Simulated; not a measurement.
# Cu2Eu2O4F6TiAg, a composed functional: a self-consistent calculation at fixed positions

Program: an electronic-structure code (development build), plane waves with its own PAW datasets. The cell is a stack of two films. It was generated, and needn't be a real material.

## Input

Lengths are in Å, energies in eV and positions fractional. Keys for the starting density, mixing and convergence are left out.

```yaml
crystal:
  lattice:
    - [4.258312, -0.071749, -0.069696]
    - [-2.155397, 4.883112, -0.022991]
    - [-0.18647, -0.129609, 12.030497]
  atoms:
    - { symbol: Cu, position: [0.108389, 0.154564, 0.073883] }
    - { symbol: Cu, position: [0.53123, 0.03963, 0.321121] }
    - { symbol: Eu, position: [0.834782, 0.598185, 0.191794] }
    - { symbol: Eu, position: [0.282719, 0.503021, 0.435412] }
    - { symbol: O, position: [0.254762, 0.464246, 0.102354] }
    - { symbol: O, position: [0.715784, 0.361707, 0.354215] }
    - { symbol: O, position: [0.941985, 0.836418, 0.054109] }
    - { symbol: O, position: [0.399551, 0.739478, 0.289104] }
    - { symbol: F, position: [0.63943, 0.905394, 0.581955] }
    - { symbol: F, position: [0.318358, 0.65001, 0.812394] }
    - { symbol: Ti, position: [0.284738, 0.945394, 0.912124] }
    - { symbol: F, position: [0.317885, 0.337586, 0.581627] }
    - { symbol: F, position: [0.626289, 0.22552, 0.81083] }
    - { symbol: F, position: [0.911486, 0.573023, 0.579898] }
    - { symbol: F, position: [0.020076, 0.979528, 0.801793] }
    - { symbol: Ag, position: [0.967333, 0.285892, 0.702963] }
kpoints:
  mp_grid: { grid: [5, 4, 2], shift: [0.5, 0.5, 0.0] }
magnetization:
  spin_polarized: false
scf:
  occupations: { method: fermi_dirac }
  lower_state_search: "off"
hamiltonian:
  pseudopotentials: { kind: paw }
  xc:
    exchange: { pbe: { weight: 1.0, kappa: 0.46, mu: 0.1688 } }
    correlation: { pbe: { weight: 1.0, beta: 0.0626 } }
basis:
  ecutwfc: 420
```

## Result

- Free energy: -47675.9260 eV per cell, -2979.7454 eV per atom (its zero depends on the PAW datasets)
- Energy extrapolated to zero smearing: -47675.0897 eV per cell
- Valence electrons: 169
- k-points at the start of the run: 20
- Spin: not polarised

Electrons near each atom are the smooth valence density's integral over a sphere (radii in Å: Cu 1.40, Eu 1.40, O 0.95, F 0.96, Ti 1.40, Ag 1.40). The spheres may overlap, only waves up to 11 Å⁻¹ are summed, and the values aren't ionic charges.

| Atom | Electrons |
|---|---|
| Cu 1 | 21.23 |
| Cu 2 | 21.10 |
| Eu 3 | 14.91 |
| Eu 4 | 14.89 |
| O 5 | 5.85 |
| O 6 | 5.84 |
| O 7 | 5.93 |
| O 8 | 6.02 |
| F 9 | 6.57 |
| F 10 | 6.62 |
| Ti 11 | 11.26 |
| F 12 | 6.72 |
| F 13 | 6.72 |
| F 14 | 6.60 |
| F 15 | 6.71 |
| Ag 16 | 18.21 |

Long-wave Fourier components of the smooth valence density, as its integral over the cell times exp(-iG·r), in electrons:

| h k l | d, Å | Re | Im |
|---|---|---|---|
| 0 0 1 | 12.023 | -1.65 | -9.34 |
| 0 0 2 | 6.012 | -15.5 | -4.82 |
| 0 1 0 | 4.845 | 0.62 | -17.0 |
| 0 1 -1 | 4.531 | 9.86 | -1.67 |
| 0 1 1 | 4.458 | 34.5 | 6.40 |
| 0 0 3 | 4.008 | 6.60 | -15.7 |
| 1 -1 0 | 3.930 | -8.54 | 13.5 |
| 1 0 0 | 3.865 | 9.98 | -14.4 |
| 0 1 -2 | 3.816 | 7.37 | -12.8 |
| 1 -1 -1 | 3.758 | 33.0 | -18.5 |
| 0 1 2 | 3.730 | -11.2 | 18.7 |
| 1 0 -1 | 3.721 | 18.8 | -30.2 |
| 1 -1 1 | 3.713 | 9.35 | -18.3 |
| 1 0 1 | 3.639 | 26.0 | 6.59 |

This state isn't known to be the ground state.
